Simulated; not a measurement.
# Lu3GeSn2Mn3, PBE: a self-consistent calculation at fixed positions

Program: an electronic-structure code (development build), plane waves with its own PAW datasets. The cell is a known structure type with other elements put in, then strained and with its atoms displaced. It was generated, and needn't be a real material.

## Input

Lengths are in Å, energies in eV and positions fractional. Keys for the starting density, mixing and convergence are left out.

```yaml
crystal:
  lattice:
    - [3.692267, 6.100519, -0.118123]
    - [-3.712382, 6.112133, -0.066019]
    - [-0.031798, -0.06488, 4.302858]
  atoms:
    - { symbol: Lu, position: [0.560465, 0.434499, 0.503169] }
    - { symbol: Lu, position: [0.434351, 0.001502, 0.494971] }
    - { symbol: Lu, position: [0.996778, 0.574106, 0.501921] }
    - { symbol: Ge, position: [0.000792, 0.998701, 0.486521] }
    - { symbol: Sn, position: [0.331945, 0.336171, 0.005883] }
    - { symbol: Sn, position: [0.662233, 0.669541, 0.003562] }
    - { symbol: Mn, position: [0.250014, 0.745721, 0.001822] }
    - { symbol: Mn, position: [0.746815, 0.00077, 0.998411] }
    - { symbol: Mn, position: [0.002608, 0.252595, 0.995206] }
kpoints:
  mp_grid: { grid: [3, 3, 4], shift: [0.5, 0.0, 0.5] }
magnetization:
  spin_polarized: false
scf:
  occupations: { method: fermi_dirac }
  lower_state_search: "off"
hamiltonian:
  pseudopotentials: { kind: paw }
  xc: pbe
basis:
  ecutwfc: 420
```

## Result

- Free energy: -72236.4450 eV per cell, -8026.2717 eV per atom (its zero depends on the PAW datasets)
- Energy extrapolated to zero smearing: -72236.1356 eV per cell
- Valence electrons: 162
- k-points at the start of the run: 18
- Spin: not polarised

Electrons near each atom are the smooth valence density's integral over a sphere (radii in Å: Lu 1.40, Ge 1.40, Sn 1.40, Mn 1.40). The spheres may overlap, only waves up to 11 Å⁻¹ are summed, and the values aren't ionic charges.

| Atom | Electrons |
|---|---|
| Lu 1 | 22.87 |
| Lu 2 | 22.84 |
| Lu 3 | 22.84 |
| Ge 4 | 12.80 |
| Sn 5 | 12.56 |
| Sn 6 | 12.53 |
| Mn 7 | 14.18 |
| Mn 8 | 14.17 |
| Mn 9 | 14.14 |

Long-wave Fourier components of the smooth valence density, as its integral over the cell times exp(-iG·r), in electrons:

| h k l | d, Å | Re | Im |
|---|---|---|---|
| 0 1 0 | 6.341 | -4.66 | 1.15 |
| 1 0 0 | 6.321 | -5.33 | -0.74 |
| 1 1 0 | 6.104 | -4.73 | 1.98 |
| 0 0 1 | 4.301 | -14.1 | -1.24 |
| 1 -1 0 | 3.702 | -2.91 | -6.11 |
| 1 0 -1 | 3.603 | 7.73 | -0.28 |
| 1 2 0 | 3.572 | -5.74 | -6.82 |
| 1 1 -1 | 3.567 | 6.53 | -0.99 |
| 0 1 -1 | 3.565 | 5.81 | 0.94 |
| 2 1 0 | 3.561 | -4.36 | 4.82 |
| 0 1 1 | 3.554 | 6.64 | -2.36 |
| 1 0 1 | 3.510 | 6.21 | 0.03 |
| 1 1 1 | 3.467 | 6.54 | -1.08 |
| 0 2 0 | 3.170 | 31.0 | -1.43 |

This state isn't known to be the ground state.
